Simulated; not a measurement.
# O6Cd2Sn2Ca2Al4, PBE: a self-consistent calculation at fixed positions

Program: an electronic-structure code (development build), plane waves with its own PAW datasets. The cell is a stack of two films. It was generated, and needn't be a real material.

## Input

Lengths are in Å, energies in eV and positions fractional. Keys for the starting density, mixing and convergence are left out.

```yaml
crystal:
  lattice:
    - [5.496553, -0.038718, 0.000361]
    - [2.714746, 4.8237, 0.000831]
    - [0.000695, 0.001446, 10.63052]
  atoms:
    - { symbol: O, position: [0.210894, 0.385756, 0.232612] }
    - { symbol: O, position: [0.830645, 0.960801, 0.242777] }
    - { symbol: O, position: [0.611649, 0.606861, 0.238944] }
    - { symbol: O, position: [0.211895, 0.591997, 0.055916] }
    - { symbol: O, position: [0.57469, 0.010823, 0.051143] }
    - { symbol: O, position: [0.833243, 0.361546, 0.042666] }
    - { symbol: Cd, position: [0.863164, 0.668072, 0.40952] }
    - { symbol: Cd, position: [0.209118, 0.997438, 0.325508] }
    - { symbol: Sn, position: [0.872119, 0.661991, 0.126577] }
    - { symbol: Sn, position: [0.555674, 0.326114, 0.148516] }
    - { symbol: Ca, position: [0.125913, 0.944551, 0.857943] }
    - { symbol: Ca, position: [0.799383, 0.589762, 0.739199] }
    - { symbol: Al, position: [0.299509, 0.099568, 0.553974] }
    - { symbol: Al, position: [0.787356, 0.102334, 0.56604] }
    - { symbol: Al, position: [0.449462, 0.283673, 0.793034] }
    - { symbol: Al, position: [0.295079, 0.592771, 0.561698] }
kpoints:
  mp_grid: { grid: [4, 4, 2], shift: [0.0, 0.5, 0.5] }
magnetization:
  spin_polarized: false
scf:
  occupations: { method: fermi_dirac }
  lower_state_search: "off"
hamiltonian:
  pseudopotentials: { kind: paw }
  xc: pbe
basis:
  ecutwfc: 420
```

## Result

- Free energy: -37741.9189 eV per cell, -2358.8699 eV per atom (its zero depends on the PAW datasets)
- Energy extrapolated to zero smearing: -37741.8464 eV per cell
- Valence electrons: 136
- k-points at the start of the run: 16
- Spin: not polarised

Electrons near each atom are the smooth valence density's integral over a sphere (radii in Å: O 0.95, Cd 1.40, Sn 1.40, Ca 1.40, Al 1.40). The spheres may overlap, only waves up to 11 Å⁻¹ are summed, and the values aren't ionic charges.

| Atom | Electrons |
|---|---|
| O 1 | 5.72 |
| O 2 | 5.73 |
| O 3 | 5.76 |
| O 4 | 5.79 |
| O 5 | 5.70 |
| O 6 | 5.73 |
| Cd 7 | 18.70 |
| Cd 8 | 18.65 |
| Sn 9 | 13.34 |
| Sn 10 | 13.14 |
| Ca 11 | 8.34 |
| Ca 12 | 8.44 |
| Al 13 | 2.05 |
| Al 14 | 1.98 |
| Al 15 | 1.86 |
| Al 16 | 1.99 |

Long-wave Fourier components of the smooth valence density, as its integral over the cell times exp(-iG·r), in electrons:

| h k l | d, Å | Re | Im |
|---|---|---|---|
| 0 0 1 | 10.630 | 8.92 | -48.6 |
| 0 0 2 | 5.315 | -16.3 | -1.03 |
| 0 1 0 | 4.843 | -6.25 | 18.0 |
| 1 0 0 | 4.809 | 17.1 | 12.6 |
| 1 1 0 | 4.752 | -15.6 | -2.83 |
| 0 1 1 | 4.407 | -3.12 | -10.7 |
| 0 1 -1 | 4.407 | -10.3 | -11.9 |
| 1 0 -1 | 4.382 | -11.2 | 4.76 |
| 1 0 1 | 4.381 | -7.36 | 1.87 |
| 1 1 1 | 4.338 | 15.6 | 18.7 |
| 1 1 -1 | 4.338 | 6.75 | 2.76 |
| 0 1 2 | 3.580 | -18.9 | 24.2 |
| 0 1 -2 | 3.579 | 9.10 | -21.0 |
| 1 0 -2 | 3.566 | -14.6 | -12.6 |

This state isn't known to be the ground state.
